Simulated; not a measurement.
# P2Tl2O8, a composed functional: a self-consistent calculation at fixed positions

Program: an electronic-structure code (development build), plane waves with its own PAW datasets. The cell is strained, with displaced atoms. It was generated, and needn't be a real material.

## Input

Lengths are in Å, energies in eV and positions fractional. Keys for the starting density, mixing and convergence are left out.

```yaml
crystal:
  lattice:
    - [2.773189, 3.968543, -0.060641]
    - [2.716463, -3.930336, 0.000646]
    - [0.078632, 0.054103, -7.087342]
  atoms:
    - { symbol: P, position: [0.357048, 0.634587, 0.754752] }
    - { symbol: P, position: [0.631283, 0.343878, 0.252853] }
    - { symbol: Tl, position: [0.995686, 0.991483, 0.997914] }
    - { symbol: Tl, position: [0.000194, 0.001906, 0.500062] }
    - { symbol: O, position: [0.711722, 0.779092, 0.751032] }
    - { symbol: O, position: [0.291991, 0.232288, 0.257122] }
    - { symbol: O, position: [0.767834, 0.706197, 0.245932] }
    - { symbol: O, position: [0.233391, 0.292794, 0.749151] }
    - { symbol: O, position: [0.237072, 0.75014, 0.937468] }
    - { symbol: O, position: [0.750545, 0.252402, 0.423502] }
    - { symbol: O, position: [0.755667, 0.246669, 0.072167] }
    - { symbol: O, position: [0.244641, 0.750185, 0.568909] }
kpoints:
  mp_grid: { grid: [4, 4, 3], shift: [0.0, 0.5, 0.5] }
magnetization:
  spin_polarized: false
scf:
  occupations: { method: fermi_dirac }
  lower_state_search: "off"
hamiltonian:
  pseudopotentials: { kind: paw }
  xc: { exchange: { rpw86: 0.74, pbe: 0.26 }, correlation: pbe }
basis:
  ecutwfc: 420
```

## Result

- Free energy: -29111.9437 eV per cell, -2425.9953 eV per atom (its zero depends on the PAW datasets)
- Energy extrapolated to zero smearing: -29111.9437 eV per cell
- Valence electrons: 84
- k-points at the start of the run: 24
- Spin: not polarised

Electrons near each atom are the smooth valence density's integral over a sphere (radii in Å: P 1.39, Tl 1.40, O 0.95). The spheres may overlap, only waves up to 11 Å⁻¹ are summed, and the values aren't ionic charges.

| Atom | Electrons |
|---|---|
| P 1 | 8.84 |
| P 2 | 9.62 |
| Tl 3 | 11.52 |
| Tl 4 | 11.40 |
| O 5 | 5.83 |
| O 6 | 5.90 |
| O 7 | 5.83 |
| O 8 | 5.91 |
| O 9 | 5.91 |
| O 10 | 5.99 |
| O 11 | 5.93 |
| O 12 | 5.86 |

Long-wave Fourier components of the smooth valence density, as its integral over the cell times exp(-iG·r), in electrons:

| h k l | d, Å | Re | Im |
|---|---|---|---|
| 0 0 1 | 7.085 | 0.09 | -0.46 |
| 1 0 0 | 4.537 | 14.3 | 0.19 |
| 0 1 0 | 4.478 | 13.9 | 0.11 |
| 1 -1 0 | 3.949 | 14.4 | -0.33 |
| 1 0 1 | 3.868 | 12.9 | 1.03 |
| 0 1 1 | 3.801 | -12.3 | 1.32 |
| 1 0 -1 | 3.775 | -11.8 | 0.10 |
| 0 1 -1 | 3.770 | 12.4 | 0.76 |
| 0 0 2 | 3.543 | 4.63 | 0.48 |
| 1 -1 1 | 3.472 | -11.0 | 0.56 |
| 1 -1 -1 | 3.427 | 10.5 | -0.71 |
| 1 0 2 | 2.829 | 16.4 | -0.54 |
| 0 1 2 | 2.791 | 16.2 | 1.20 |
| 0 1 -2 | 2.766 | 14.3 | 1.02 |

This state isn't known to be the ground state.
